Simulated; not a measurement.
# W2Fe2O8, PBE +U: a self-consistent calculation at fixed positions

Program: an electronic-structure code (development build), plane waves with its own PAW datasets. The cell matches entry 1568792 of the Crystallography Open Database, at 1.040 times its volume per atom.

## Input

Lengths are in Å, energies in eV and positions fractional. Keys for the starting density, mixing and convergence are left out.

```yaml
crystal:
  lattice:
    - [4.99810485, 0.0, 0.0]
    - [0.0, 5.79990984, 0.0]
    - [-0.00750761, 0.0, 5.01892556]
  atoms:
    - { symbol: W, position: [0.0, 0.17719, 0.25] }
    - { symbol: W, position: [0.0, 0.82281, 0.75] }
    - { symbol: Fe, position: [0.5, 0.32171, 0.75] }
    - { symbol: Fe, position: [0.5, 0.67829, 0.25] }
    - { symbol: O, position: [0.1518, 0.1974, 0.8882] }
    - { symbol: O, position: [0.8482, 0.1974, 0.6118] }
    - { symbol: O, position: [0.8482, 0.8026, 0.1118] }
    - { symbol: O, position: [0.1518, 0.8026, 0.3882] }
    - { symbol: O, position: [0.22834, 0.28754, 0.29937] }
    - { symbol: O, position: [0.77166, 0.28754, 0.20063] }
    - { symbol: O, position: [0.77166, 0.71246, 0.70063] }
    - { symbol: O, position: [0.22834, 0.71246, 0.79937] }
kpoints:
  mp_grid: { grid: [4, 3, 4], shift: [0.5, 0.0, 0.5] }
magnetization:
  spin_polarized: true
scf:
  occupations: { method: methfessel_paxton, width: 0.0123 }
hamiltonian:
  pseudopotentials: { kind: paw }
  xc: pbe
  hubbard:
    projectors: all-electron-ortho-atomic
    sites:
      - { species: Fe, l: d, u_eff: 1.26 }
      - { species: W, l: d, u_eff: 2.57 }
basis:
  ecutwfc: 420
```

## Result

- Free energy: -34218.1973 eV per cell, -2851.5164 eV per atom (its zero depends on the PAW datasets)
- Energy extrapolated to zero smearing: -34218.1973 eV per cell
- Valence electrons: 108
- k-points at the start of the run: 16
- Spin: collinear
- Total spin moment of the cell: about 8.0 μB

Electrons near each atom are the smooth valence density's integral over a sphere (radii in Å: W 1.40, Fe 1.40, O 0.95). The spheres may overlap, only waves up to 11 Å⁻¹ are summed, and the values aren't ionic charges. The spin moments are the program's own, from other spheres that don't overlap.

| Atom | Electrons | Spin moment, μB |
|---|---|---|
| W 1 | 17.94 | 0.01 |
| W 2 | 17.94 | 0.01 |
| Fe 3 | 15.12 | 3.14 |
| Fe 4 | 15.12 | 3.14 |
| O 5 | 5.74 | 0.14 |
| O 6 | 5.74 | 0.14 |
| O 7 | 5.74 | 0.14 |
| O 8 | 5.74 | 0.14 |
| O 9 | 6.85 | 0.02 |
| O 10 | 6.85 | 0.02 |
| O 11 | 6.85 | 0.02 |
| O 12 | 6.85 | 0.02 |

Long-wave Fourier components of the smooth valence density, as the integral over the cell of the density times exp(-iG·r), in electrons:

| h k l | d, Å | Re | Im |
|---|---|---|---|
| 0 1 0 | 5.800 | -0.26 | 0.00 |
| 1 0 0 | 4.998 | 9.28 | 0.00 |
| 0 1 1 | 3.795 | 0.45 | 0.00 |
| 0 1 -1 | 3.795 | -0.45 | 0.00 |
| 1 1 0 | 3.786 | 22.0 | 0.00 |
| 1 -1 0 | 3.786 | 22.0 | 0.00 |
| 1 1 -1 | 3.024 | 24.0 | 0.00 |
| 1 -1 -1 | 3.024 | -24.0 | 0.00 |
| 1 1 1 | 3.021 | -34.9 | 0.00 |
| 1 -1 1 | 3.021 | 34.9 | 0.00 |
| 0 2 0 | 2.900 | -52.0 | 0.00 |
| 0 2 1 | 2.511 | -12.3 | 0.00 |
| 0 2 -1 | 2.511 | 12.3 | 0.00 |
| 0 0 2 | 2.510 | -42.5 | 0.00 |

This state isn't known to be the ground state.
